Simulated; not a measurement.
# Cs3Cl6Sc, a composed functional: a self-consistent calculation at fixed positions

Program: an electronic-structure code (development build), plane waves with its own PAW datasets. The cell is strained, with displaced atoms. It was generated, and needn't be a real material.

## Input

Lengths are in Å, energies in eV and positions fractional. Keys for the starting density, mixing and convergence are left out.

```yaml
crystal:
  lattice:
    - [0.076185, 5.563899, 5.7345]
    - [5.552613, 0.047228, 5.763457]
    - [5.545429, 5.585672, 0.054412]
  atoms:
    - { symbol: Cs, position: [0.251436, 0.240418, 0.249155] }
    - { symbol: Cs, position: [0.748639, 0.767017, 0.739068] }
    - { symbol: Cs, position: [0.494931, 0.504124, 0.505959] }
    - { symbol: Cl, position: [0.251308, 0.756488, 0.76447] }
    - { symbol: Cl, position: [0.772219, 0.237585, 0.750468] }
    - { symbol: Cl, position: [0.75632, 0.243597, 0.237807] }
    - { symbol: Cl, position: [0.238356, 0.771349, 0.228535] }
    - { symbol: Cl, position: [0.750127, 0.764599, 0.254213] }
    - { symbol: Cl, position: [0.237938, 0.247135, 0.765861] }
    - { symbol: Sc, position: [0.000215, 0.99977, 0.002226] }
kpoints:
  mp_grid: { grid: [2, 2, 2], shift: [0, 0, 0] }
magnetization:
  spin_polarized: false
scf:
  occupations: { method: gaussian, width: 0.0208 }
hamiltonian:
  pseudopotentials: { kind: paw }
  xc: { exchange: pbe, correlation: pbe, exx: { coeff: 0.162 } }
total_charge: -1
basis:
  ecutwfc: 420
```

## Result

The hybrid ran on the mesh above. Its free energy and density were then corrected to a 3×3×3 mesh, by adding the change that a PBE run showed between the two meshes.

- Free energy: -25649.5919 eV per cell, -2564.9592 eV per atom (its zero depends on the PAW datasets)
- Valence electrons: 81
- k-points at the start of the run: 8
- Spin: not polarised

Electrons near each atom are the smooth valence density's integral over a sphere (radii in Å: Cs 1.40, Cl 1.28, Sc 1.40). The spheres may overlap, only waves up to 11 Å⁻¹ are summed, and the values aren't ionic charges.

| Atom | Electrons |
|---|---|
| Cs 1 | 6.68 |
| Cs 2 | 6.68 |
| Cs 3 | 6.87 |
| Cl 4 | 6.29 |
| Cl 5 | 6.27 |
| Cl 6 | 6.27 |
| Cl 7 | 6.28 |
| Cl 8 | 6.26 |
| Cl 9 | 6.26 |
| Sc 10 | 9.46 |

Long-wave Fourier components of the smooth valence density, as its integral over the cell times exp(-iG·r), in electrons:

| h k l | d, Å | Re | Im |
|---|---|---|---|
| 1 1 1 | 6.526 | 4.80 | 0.00 |
| 0 1 0 | 6.452 | 6.10 | 0.10 |
| 0 0 1 | 6.443 | 4.38 | 0.13 |
| 1 0 0 | 6.408 | 4.33 | -0.26 |
| 1 1 0 | 5.721 | 14.8 | -0.69 |
| 1 0 1 | 5.551 | 15.0 | -1.69 |
| 0 1 1 | 5.510 | 14.6 | -1.32 |
| 1 2 1 | 3.998 | 12.0 | 0.60 |
| 2 1 1 | 3.993 | 12.0 | -0.01 |
| 0 1 -1 | 3.975 | 12.0 | 0.34 |
| 1 0 -1 | 3.940 | 11.7 | -1.69 |
| 1 1 2 | 3.935 | 11.9 | -1.59 |
| 1 -1 0 | 3.886 | 11.8 | 1.43 |
| 2 2 1 | 3.451 | 4.44 | -0.03 |

This state isn't known to be the ground state.
